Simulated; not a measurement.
# Sb3CuHf2, PBE with spin-orbit coupling: a self-consistent calculation at fixed positions

Program: an electronic-structure code (development build), plane waves with its own PAW datasets. The cell is strained, with displaced atoms. It was generated, and needn't be a real material.

## Input

Lengths are in Å, energies in eV and positions fractional. Keys for the starting density, mixing and convergence are left out.

```yaml
crystal:
  lattice:
    - [4.063828, -0.009869, -0.030187]
    - [-0.009869, 4.023554, -0.038779]
    - [-0.066158, -0.084989, 8.959523]
  atoms:
    - { symbol: Sb, position: [0.495376, 0.472279, 0.979098] }
    - { symbol: Cu, position: [0.998135, 0.057937, 0.99794], spin: 1, spin_axis: [-0.00738, -0.00949, 0.99993] }
    - { symbol: Hf, position: [0.975144, 0.483864, 0.725763] }
    - { symbol: Hf, position: [0.491973, 0.945385, 0.256385] }
    - { symbol: Sb, position: [0.020678, 0.532045, 0.365844] }
    - { symbol: Sb, position: [0.484124, 0.038789, 0.641041] }
kpoints:
  mp_grid: { grid: [5, 5, 2], shift: [0.0, 0.0, 0.5] }
magnetization:
  noncollinear: true
  spin_orbit: true
scf:
  occupations: { method: fermi_dirac, width: 0.0688 }
hamiltonian:
  pseudopotentials: { kind: paw_fr }
  xc: pbe
basis:
  ecutwfc: 420
```

## Result

- Free energy: -57567.2295 eV per cell, -9594.5383 eV per atom (its zero depends on the PAW datasets)
- Energy extrapolated to zero smearing: -57567.2015 eV per cell
- Valence electrons: 116
- k-points at the start of the run: 50
- Spin: spinor wavefunctions, with every site's spin moment under 0.01 μB

Electrons near each atom are the smooth valence density's integral over a sphere (radii in Å: Sb 1.40, Cu 1.40, Hf 1.40). The spheres may overlap, only waves up to 11 Å⁻¹ are summed, and the values aren't ionic charges.

| Atom | Electrons |
|---|---|
| Sb 1 | 13.20 |
| Cu 2 | 18.38 |
| Hf 3 | 23.85 |
| Hf 4 | 23.79 |
| Sb 5 | 13.21 |
| Sb 6 | 13.22 |

Long-wave Fourier components of the smooth valence density, as its integral over the cell times exp(-iG·r), in electrons:

| h k l | d, Å | Re | Im |
|---|---|---|---|
| 0 0 1 | 8.957 | 9.34 | 2.19 |
| 0 0 2 | 4.479 | -17.2 | -1.09 |
| 1 0 0 | 4.064 | 5.08 | -0.50 |
| 0 1 0 | 4.023 | 3.17 | -3.34 |
| 1 0 -1 | 3.721 | 7.25 | -20.7 |
| 0 1 -1 | 3.696 | -5.14 | 16.1 |
| 1 0 1 | 3.680 | -1.07 | 22.6 |
| 0 1 1 | 3.644 | 19.5 | -30.2 |
| 1 0 -2 | 3.032 | 6.43 | -10.6 |
| 0 1 -2 | 3.022 | 9.03 | 2.02 |
| 1 0 2 | 2.987 | 8.88 | 7.51 |
| 0 0 3 | 2.986 | 47.5 | 4.61 |
| 0 1 2 | 2.965 | 0.32 | -23.0 |
| 1 -1 0 | 2.866 | -27.6 | 4.51 |

This state isn't known to be the ground state.
